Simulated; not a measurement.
# InAu2Pr, PBE: a self-consistent calculation at fixed positions

Program: an electronic-structure code (development build), plane waves with its own PAW datasets. The cell is strained, with displaced atoms. It was generated, and needn't be a real material.

## Input

Lengths are in Å, energies in eV and positions fractional. Keys for the starting density, mixing and convergence are left out.

```yaml
crystal:
  lattice:
    - [-0.131251, 3.549926, 3.558572]
    - [3.52917, -0.144571, 3.571892]
    - [3.412015, 3.446091, -0.027416]
  atoms:
    - { symbol: In, position: [0.020741, 0.963885, 0.987042] }
    - { symbol: Au, position: [0.264894, 0.209302, 0.285364] }
    - { symbol: Au, position: [0.758555, 0.741146, 0.758433] }
    - { symbol: Pr, position: [0.488285, 0.485451, 0.510668], spin: 2.0 }
kpoints:
  mp_grid: { grid: [4, 4, 5], shift: [0.5, 0.5, 0.5] }
magnetization:
  spin_polarized: true
scf:
  occupations: { method: fermi_dirac, width: 0.1011 }
hamiltonian:
  pseudopotentials: { kind: paw }
  xc: pbe
basis:
  ecutwfc: 420
```

## Result

- Free energy: -38833.6804 eV per cell, -9708.4201 eV per atom (its zero depends on the PAW datasets)
- Energy extrapolated to zero smearing: -38833.5689 eV per cell
- Valence electrons: 64
- k-points at the start of the run: 40
- Spin: collinear
- Total spin moment of the cell: about 2.2 μB

Electrons near each atom are the smooth valence density's integral over a sphere (radii in Å: In 1.40, Au 1.40, Pr 1.40). The spheres may overlap, only waves up to 11 Å⁻¹ are summed, and the values aren't ionic charges. The spin moments are the program's own, from other spheres that don't overlap.

| Atom | Electrons | Spin moment, μB |
|---|---|---|
| In 1 | 11.44 | 0.01 |
| Au 2 | 17.87 | 0.00 |
| Au 3 | 17.87 | 0.00 |
| Pr 4 | 10.47 | 2.07 |

Long-wave Fourier components of the smooth valence density, as its integral over the cell times exp(-iG·r), in electrons:

| h k l | d, Å | Re | Im |
|---|---|---|---|
| 0 1 0 | 4.218 | 4.10 | 1.88 |
| 1 0 0 | 4.197 | 0.78 | -1.81 |
| 0 0 1 | 4.035 | -0.92 | 1.62 |
| 1 1 1 | 3.994 | 1.54 | 0.87 |
| 1 1 0 | 3.579 | -11.2 | -0.20 |
| 1 0 1 | 3.564 | -10.5 | 5.24 |
| 0 1 1 | 3.530 | -11.6 | 2.29 |
| 1 -1 0 | 2.600 | 30.2 | -6.95 |
| 0 1 -1 | 2.540 | 29.1 | 7.22 |
| 1 0 -1 | 2.519 | 29.8 | 0.52 |
| 2 1 1 | 2.511 | 29.7 | -1.51 |
| 1 2 1 | 2.507 | 29.1 | 5.18 |
| 1 1 2 | 2.425 | 28.0 | -1.91 |
| 1 -1 1 | 2.197 | -1.08 | -0.02 |

This state isn't known to be the ground state. An open f shell has many self-consistent states, and a run often ends in a higher one.
